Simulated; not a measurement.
# F11Y2TiNa, a composed functional: a self-consistent calculation at fixed positions

Program: an electronic-structure code (development build), plane waves with its own PAW datasets. The cell is a slab in vacuum. It was generated, and needn't be a real material.

## Input

Lengths are in Å, energies in eV and positions fractional. Keys for the starting density, mixing and convergence are left out.

```yaml
crystal:
  lattice:
    - [7.857766, 0.0, 0.0]
    - [1.955241, -5.356277, 0.0]
    - [0.0, 0.0, 13.418036]
  atoms:
    - { symbol: F, position: [0.047697, 0.374009, 0.256799] }
    - { symbol: F, position: [0.133549, 0.787998, 0.041695] }
    - { symbol: "Y", position: [0.023087, 0.629916, 0.369136] }
    - { symbol: "Y", position: [0.433313, 0.664056, 0.364056] }
    - { symbol: Ti, position: [0.594163, 0.115973, 0.167] }
    - { symbol: F, position: [0.701956, 0.647196, 0.371762] }
    - { symbol: F, position: [0.832139, 0.945525, 0.261281] }
    - { symbol: F, position: [0.458774, 0.941439, 0.250691] }
    - { symbol: F, position: [0.342064, 0.200384, 0.078302] }
    - { symbol: F, position: [0.718052, 0.254531, 0.075109] }
    - { symbol: F, position: [0.179345, 0.795958, 0.281974] }
    - { symbol: F, position: [0.053514, 0.310716, 0.026273] }
    - { symbol: Na, position: [0.131931, 0.072289, 0.173868] }
    - { symbol: F, position: [0.485266, 0.365906, 0.261019] }
    - { symbol: F, position: [0.681005, 0.706593, 0.063378] }
kpoints:
  mp_grid: { grid: [3, 4, 1], shift: [0.0, 0.5, 0.0] }
magnetization:
  spin_polarized: false
scf:
  occupations: { method: fermi_dirac }
  lower_state_search: "off"
hamiltonian:
  pseudopotentials: { kind: paw }
  xc: { exchange: { rpbe: 0.36, rpw86: 0.64 }, correlation: lyp }
basis:
  ecutwfc: 420
```

## Result

- Free energy: -20726.3502 eV per cell, -1381.7567 eV per atom (its zero depends on the PAW datasets)
- Energy extrapolated to zero smearing: -20726.1388 eV per cell
- Valence electrons: 120
- k-points at the start of the run: 6
- Spin: not polarised

Electrons near each atom are the smooth valence density's integral over a sphere (radii in Å: F 0.96, Y 1.40, Ti 1.40, Na 1.40). The spheres may overlap, only waves up to 11 Å⁻¹ are summed, and the values aren't ionic charges.

| Atom | Electrons |
|---|---|
| F 1 | 6.70 |
| F 2 | 6.41 |
| Y 3 | 8.83 |
| Y 4 | 8.92 |
| Ti 5 | 10.96 |
| F 6 | 6.71 |
| F 7 | 6.66 |
| F 8 | 6.72 |
| F 9 | 6.53 |
| F 10 | 6.56 |
| F 11 | 6.75 |
| F 12 | 6.38 |
| Na 13 | 8.61 |
| F 14 | 6.76 |
| F 15 | 6.46 |

Long-wave Fourier components of the smooth valence density, as its integral over the cell times exp(-iG·r), in electrons:

| h k l | d, Å | Re | Im |
|---|---|---|---|
| 0 0 1 | 13.418 | 21.5 | -84.5 |
| 1 0 0 | 7.381 | -1.82 | -3.76 |
| 0 0 2 | 6.709 | -20.4 | -7.41 |
| 1 0 1 | 6.467 | -0.62 | 4.62 |
| 1 0 -1 | 6.467 | 4.91 | -5.95 |
| 0 1 0 | 5.356 | 4.84 | 3.53 |
| 1 1 0 | 5.280 | -5.06 | 0.91 |
| 0 1 1 | 4.975 | 17.3 | -30.1 |
| 0 1 -1 | 4.975 | 11.4 | -14.7 |
| 1 0 2 | 4.965 | 8.13 | 7.30 |
| 1 0 -2 | 4.965 | 5.55 | -0.63 |
| 1 1 1 | 4.914 | 0.78 | 1.36 |
| 1 1 -1 | 4.914 | -7.16 | -3.22 |
| 0 0 3 | 4.473 | 21.4 | -7.13 |

This state isn't known to be the ground state.
